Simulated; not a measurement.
# Li4Si2Ba2, PBE: a self-consistent calculation at fixed positions

Program: an electronic-structure code (development build), plane waves with its own PAW datasets. The cell is strained, with displaced atoms. It was generated, and needn't be a real material.

## Input

Lengths are in Å, energies in eV and positions fractional. Keys for the starting density, mixing and convergence are left out.

```yaml
crystal:
  lattice:
    - [4.67883, -0.033172, 0.04147]
    - [-0.047239, 6.81272, 0.079642]
    - [0.054681, 0.073742, 6.335408]
  atoms:
    - { symbol: Li, position: [0.019379, 0.255733, 0.611014] }
    - { symbol: Li, position: [0.011226, 0.770201, 0.601715] }
    - { symbol: Li, position: [0.495531, 0.228972, 0.405996] }
    - { symbol: Li, position: [0.517806, 0.741263, 0.399105] }
    - { symbol: Si, position: [0.000753, 0.493032, 0.290578] }
    - { symbol: Si, position: [0.509749, 0.982504, 0.683837] }
    - { symbol: Ba, position: [0.013523, 0.011817, 0.09207] }
    - { symbol: Ba, position: [0.508952, 0.50189, 0.905068] }
kpoints:
  mp_grid: { grid: [4, 3, 3], shift: [0.5, 0.0, 0.5] }
magnetization:
  spin_polarized: false
scf:
  occupations: { method: fermi_dirac }
  lower_state_search: "off"
hamiltonian:
  pseudopotentials: { kind: paw }
  xc: pbe
basis:
  ecutwfc: 420
```

## Result

- Free energy: -13991.1498 eV per cell, -1748.8937 eV per atom (its zero depends on the PAW datasets)
- Energy extrapolated to zero smearing: -13991.1185 eV per cell
- Valence electrons: 40
- k-points at the start of the run: 18
- Spin: not polarised

Electrons near each atom are the smooth valence density's integral over a sphere (radii in Å: Li 1.40, Si 1.40, Ba 1.40). The spheres may overlap, only waves up to 11 Å⁻¹ are summed, and the values aren't ionic charges.

| Atom | Electrons |
|---|---|
| Li 1 | 2.65 |
| Li 2 | 2.65 |
| Li 3 | 2.72 |
| Li 4 | 2.70 |
| Si 5 | 3.03 |
| Si 6 | 3.10 |
| Ba 7 | 7.36 |
| Ba 8 | 7.37 |

Long-wave Fourier components of the smooth valence density, as the integral over the cell of the density times exp(-iG·r), in electrons:

| h k l | d, Å | Re | Im |
|---|---|---|---|
| 0 1 0 | 6.811 | 0.40 | -0.25 |
| 0 0 1 | 6.333 | 2.06 | 0.17 |
| 0 1 1 | 4.693 | -1.17 | -2.17 |
| 1 0 0 | 4.678 | -0.04 | -0.28 |
| 0 1 -1 | 4.585 | -0.22 | 1.34 |
| 1 -1 0 | 3.882 | 6.49 | 0.13 |
| 1 1 0 | 3.830 | 5.55 | -1.32 |
| 1 0 1 | 3.795 | 0.36 | -4.13 |
| 1 0 -1 | 3.731 | 0.62 | 3.95 |
| 0 2 0 | 3.405 | 3.67 | -0.33 |
| 1 1 1 | 3.319 | 7.71 | -0.39 |
| 1 -1 1 | 3.312 | 7.22 | 0.06 |
| 1 -1 -1 | 3.308 | 7.36 | -0.40 |
| 1 1 -1 | 3.238 | 7.74 | -1.18 |

This state isn't known to be the ground state.
